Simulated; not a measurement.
# Ru2Er2B2, r2SCAN: a self-consistent calculation at fixed positions

Program: an electronic-structure code (development build), plane waves with its own PAW datasets. The cell is a known structure type with other elements put in, at an estimated volume. It was generated, and needn't be a real material.

## Input

Lengths are in Å, energies in eV and positions fractional. Keys for the starting density, mixing and convergence are left out.

```yaml
crystal:
  lattice:
    - [3.817672, 0.0, 0.0]
    - [0.0, 3.817672, 0.0]
    - [0.0, 0.0, 6.265644]
  atoms:
    - { symbol: Ru, position: [0.75, 0.25, 0.0] }
    - { symbol: Ru, position: [0.25, 0.75, 0.0] }
    - { symbol: Er, position: [0.25, 0.25, 0.676] }
    - { symbol: Er, position: [0.75, 0.75, 0.324] }
    - { symbol: B, position: [0.25, 0.25, 0.173] }
    - { symbol: B, position: [0.75, 0.75, 0.827] }
kpoints:
  mp_grid: { grid: [5, 5, 3], shift: [0.0, 0.0, 0.5] }
magnetization:
  spin_polarized: false
scf:
  occupations: { method: fermi_dirac }
  lower_state_search: standard
hamiltonian:
  pseudopotentials: { kind: paw }
  xc: r2scan
basis:
  ecutwfc: 500
```

## Result

- Free energy: -36289.7878 eV per cell, -6048.2980 eV per atom (its zero depends on the PAW datasets)
- Energy extrapolated to zero smearing: -36289.4195 eV per cell
- Valence electrons: 82
- k-points at the start of the run: 38 (the crystal's symmetry wasn't imposed)
- Spin: not polarised

Electrons near each atom are the smooth valence density's integral over a sphere (radii in Å: Ru 1.40, Er 1.40, B 1.15). The spheres may overlap, only waves up to 11 Å⁻¹ are summed, and the values aren't ionic charges.

| Atom | Electrons |
|---|---|
| Ru 1 | 15.78 |
| Ru 2 | 15.78 |
| Er 3 | 20.18 |
| Er 4 | 20.18 |
| B 5 | 2.96 |
| B 6 | 2.96 |

Long-wave Fourier components of the smooth valence density, as its integral over the cell times exp(-iG·r), in electrons:

| h k l | d, Å | Re | Im |
|---|---|---|---|
| 0 0 1 | 6.266 | 13.2 | 0.00 |
| 0 1 1 | 3.260 | 24.5 | 0.00 |
| 0 1 -1 | 3.260 | -24.5 | 0.00 |
| 1 0 1 | 3.260 | 24.6 | 0.00 |
| 1 0 -1 | 3.260 | -24.6 | 0.00 |
| 0 0 2 | 3.133 | 0.27 | 0.00 |
| 1 1 0 | 2.700 | -12.0 | 0.00 |
| 1 -1 0 | 2.700 | 12.0 | 0.00 |
| 1 1 1 | 2.479 | 26.3 | 0.00 |
| 1 1 -1 | 2.479 | 26.3 | 0.00 |
| 1 -1 1 | 2.479 | -26.3 | 0.00 |
| 1 -1 -1 | 2.479 | -26.3 | 0.00 |
| 0 1 2 | 2.422 | -21.3 | 0.00 |
| 0 1 -2 | 2.422 | 21.3 | 0.00 |

This state isn't known to be the ground state.
